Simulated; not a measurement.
# S6P2Tl2, PBE: a self-consistent calculation at fixed positions

Program: an electronic-structure code (development build), plane waves with its own PAW datasets. The cell is strained, with displaced atoms. It was generated, and needn't be a real material.

## Input

Lengths are in Å, energies in eV and positions fractional. Keys for the starting density, mixing and convergence are left out.

```yaml
crystal:
  lattice:
    - [-0.055805, 6.754397, 0.000975]
    - [3.899184, -3.408674, 4.455645]
    - [3.848853, 3.344447, -4.460459]
  atoms:
    - { symbol: S, position: [0.522504, 0.334307, 0.302009] }
    - { symbol: S, position: [0.503609, 0.698864, 0.701146] }
    - { symbol: P, position: [0.3255, 0.322674, 0.660245] }
    - { symbol: P, position: [0.629517, 0.662076, 0.353491] }
    - { symbol: Tl, position: [0.008998, 0.760217, 0.769739] }
    - { symbol: Tl, position: [0.014196, 0.290851, 0.281894] }
    - { symbol: S, position: [0.471762, 0.204188, 0.774563] }
    - { symbol: S, position: [0.997971, 0.213808, 0.784252] }
    - { symbol: S, position: [0.51889, 0.742422, 0.203046] }
    - { symbol: S, position: [0.023638, 0.753933, 0.250456] }
kpoints:
  mp_grid: { grid: [4, 3, 3], shift: [0.5, 0.5, 0.5] }
magnetization:
  spin_polarized: false
scf:
  occupations: { method: fermi_dirac }
  lower_state_search: "off"
hamiltonian:
  pseudopotentials: { kind: paw }
  xc: pbe
basis:
  ecutwfc: 420
```

## Result

- Free energy: -29813.0295 eV per cell, -2981.3030 eV per atom (its zero depends on the PAW datasets)
- Energy extrapolated to zero smearing: -29813.0294 eV per cell
- Valence electrons: 72
- k-points at the start of the run: 18
- Spin: not polarised

Electrons near each atom are the smooth valence density's integral over a sphere (radii in Å: S 1.32, P 1.39, Tl 1.40). The spheres may overlap, only waves up to 11 Å⁻¹ are summed, and the values aren't ionic charges.

| Atom | Electrons |
|---|---|
| S 1 | 5.72 |
| S 2 | 5.54 |
| P 3 | 5.89 |
| P 4 | 6.03 |
| Tl 5 | 11.16 |
| Tl 6 | 11.13 |
| S 7 | 5.37 |
| S 8 | 5.75 |
| S 9 | 5.61 |
| S 10 | 5.27 |

Long-wave Fourier components of the smooth valence density, as the integral over the cell of the density times exp(-iG·r), in electrons:

| h k l | d, Å | Re | Im |
|---|---|---|---|
| 0 0 1 | 5.852 | -4.86 | 0.37 |
| 0 1 0 | 5.845 | -7.18 | 0.93 |
| 1 0 0 | 5.385 | 7.65 | -2.28 |
| 1 -1 1 | 5.383 | 8.38 | 0.03 |
| 1 -1 0 | 5.133 | 9.00 | 0.24 |
| 1 0 1 | 5.050 | 8.42 | 0.37 |
| 0 1 -1 | 4.458 | 8.57 | -3.40 |
| 0 1 1 | 3.874 | -1.98 | 7.67 |
| 2 -1 1 | 3.377 | 12.9 | 0.65 |
| 1 0 -1 | 3.368 | -1.32 | -0.40 |
| 1 -2 1 | 3.364 | -1.27 | 0.38 |
| 1 -1 2 | 3.343 | 0.82 | 0.52 |
| 1 1 0 | 3.341 | -1.03 | -0.84 |
| 1 -1 -1 | 3.166 | -11.8 | -2.98 |

This state isn't known to be the ground state.
